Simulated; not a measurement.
# SrF6Cr, a composed functional: a self-consistent calculation at fixed positions

Program: an electronic-structure code (development build), plane waves with its own PAW datasets. The cell is strained, with displaced atoms. It was generated, and needn't be a real material.

## Input

Lengths are in Å, energies in eV and positions fractional. Keys for the starting density, mixing and convergence are left out.

```yaml
crystal:
  lattice:
    - [3.508818, 2.058427, 2.217404]
    - [-3.477774, 2.001306, 2.22041]
    - [-0.033946, -4.060281, 2.219399]
  atoms:
    - { symbol: Sr, position: [0.494374, 0.496002, 0.463164] }
    - { symbol: F, position: [0.238405, 0.860963, 0.232465] }
    - { symbol: F, position: [0.244827, 0.252616, 0.855261] }
    - { symbol: F, position: [0.884287, 0.262081, 0.259595] }
    - { symbol: F, position: [0.734525, 0.115887, 0.765369] }
    - { symbol: F, position: [0.110144, 0.792413, 0.698372] }
    - { symbol: F, position: [0.723967, 0.717859, 0.115694] }
    - { symbol: Cr, position: [0.999589, 0.994066, 0.010666] }
kpoints:
  mp_grid: { grid: [2, 2, 2], shift: [0, 0, 0] }
magnetization:
  spin_polarized: false
scf:
  occupations: { method: fermi_dirac, width: 0.0332 }
hamiltonian:
  pseudopotentials: { kind: paw }
  xc: { preset: r2scan0, exx: 0.122 }
basis:
  ecutwfc: 500
```

## Result

The hybrid ran on the mesh above. Its free energy and density were then corrected to a 4×4×4 mesh, by adding the change that an r2SCAN run showed between the two meshes.

- Free energy: -11799.7079 eV per cell, -1474.9635 eV per atom (its zero depends on the PAW datasets)
- Valence electrons: 66
- k-points at the start of the run: 8
- Spin: not polarised

Electrons near each atom are the smooth valence density's integral over a sphere (radii in Å: Sr 1.40, F 0.96, Cr 1.40). The spheres may overlap, only waves up to 11 Å⁻¹ are summed, and the values aren't ionic charges.

| Atom | Electrons |
|---|---|
| Sr 1 | 7.95 |
| F 2 | 6.87 |
| F 3 | 6.79 |
| F 4 | 6.82 |
| F 5 | 6.81 |
| F 6 | 6.80 |
| F 7 | 6.80 |
| Cr 8 | 16.52 |

Long-wave Fourier components of the smooth valence density, as its integral over the cell times exp(-iG·r), in electrons:

| h k l | d, Å | Re | Im |
|---|---|---|---|
| 1 0 0 | 4.497 | 13.2 | -0.08 |
| 0 0 1 | 4.494 | 12.2 | -1.68 |
| 0 1 0 | 4.466 | 13.0 | 0.52 |
| 1 0 -1 | 3.535 | 8.48 | 1.52 |
| 1 -1 0 | 3.493 | 12.0 | -1.56 |
| 0 1 -1 | 3.486 | 8.99 | -4.01 |
| 0 1 1 | 2.923 | 17.8 | 3.30 |
| 1 1 0 | 2.921 | 18.1 | -1.35 |
| 1 0 1 | 2.912 | 15.1 | 1.80 |
| 1 -1 -1 | 2.775 | 11.1 | 0.24 |
| 1 1 -1 | 2.769 | 12.2 | 0.63 |
| 1 -1 1 | 2.741 | 12.6 | 1.57 |
| 2 0 0 | 2.248 | -5.98 | -2.98 |
| 0 0 2 | 2.247 | -7.55 | -2.05 |

This state isn't known to be the ground state.
